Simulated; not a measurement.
# TlRbI3, a composed functional: a self-consistent calculation at fixed positions

Program: an electronic-structure code (development build), plane waves with its own PAW datasets. The cell is a known structure type with other elements put in, at an estimated volume. It was generated, and needn't be a real material.

## Input

Lengths are in Å, energies in eV and positions fractional. Keys for the starting density, mixing and convergence are left out.

```yaml
crystal:
  lattice:
    - [6.045811, 0.0, 0.0]
    - [0.0, 6.045811, 0.0]
    - [0.0, 0.0, 6.045811]
  atoms:
    - { symbol: Tl, position: [0.0, 0.0, 0.0] }
    - { symbol: Rb, position: [0.5, 0.5, 0.5] }
    - { symbol: I, position: [0.5, 0.0, 0.0] }
    - { symbol: I, position: [0.0, 0.5, 0.0] }
    - { symbol: I, position: [0.0, 0.0, 0.5] }
kpoints:
  mp_grid: { grid: [3, 3, 3], shift: [0.5, 0.5, 0.5] }
magnetization:
  spin_polarized: false
scf:
  occupations: { method: gaussian, width: 0.0223 }
  lower_state_search: "off"
hamiltonian:
  pseudopotentials: { kind: paw }
  xc: { exchange: r2scan, correlation: pbe }
basis:
  ecutwfc: 500
```

## Result

- Free energy: -37322.0581 eV per cell, -7464.4116 eV per atom (its zero depends on the PAW datasets)
- Energy extrapolated to zero smearing: -37322.0553 eV per cell
- Valence electrons: 73
- k-points at the start of the run: 4
- Spin: not polarised

Electrons near each atom are the smooth valence density's integral over a sphere (radii in Å: Tl 1.40, Rb 1.40, I 1.40). The spheres may overlap, only waves up to 11 Å⁻¹ are summed, and the values aren't ionic charges.

| Atom | Electrons |
|---|---|
| Tl 1 | 11.21 |
| Rb 2 | 7.43 |
| I 3 | 15.12 |
| I 4 | 15.12 |
| I 5 | 15.12 |

Long-wave Fourier components of the smooth valence density, as its integral over the cell times exp(-iG·r), in electrons:

| h k l | d, Å | Re | Im |
|---|---|---|---|
| 0 0 1 | 6.046 | 18.5 | 0.00 |
| 0 1 0 | 6.046 | 18.5 | 0.00 |
| 1 0 0 | 6.046 | 18.5 | 0.00 |
| 0 1 1 | 4.275 | 1.99 | 0.00 |
| 0 1 -1 | 4.275 | 1.99 | 0.00 |
| 1 0 1 | 4.275 | 1.99 | 0.00 |
| 1 0 -1 | 4.275 | 1.99 | 0.00 |
| 1 1 0 | 4.275 | 1.99 | 0.00 |
| 1 -1 0 | 4.275 | 1.99 | 0.00 |
| 1 1 1 | 3.491 | -31.2 | 0.00 |
| 1 1 -1 | 3.491 | -31.2 | 0.00 |
| 1 -1 1 | 3.491 | -31.2 | 0.00 |
| 1 -1 -1 | 3.491 | -31.2 | 0.00 |
| 0 0 2 | 3.023 | 41.7 | 0.00 |

This state isn't known to be the ground state.
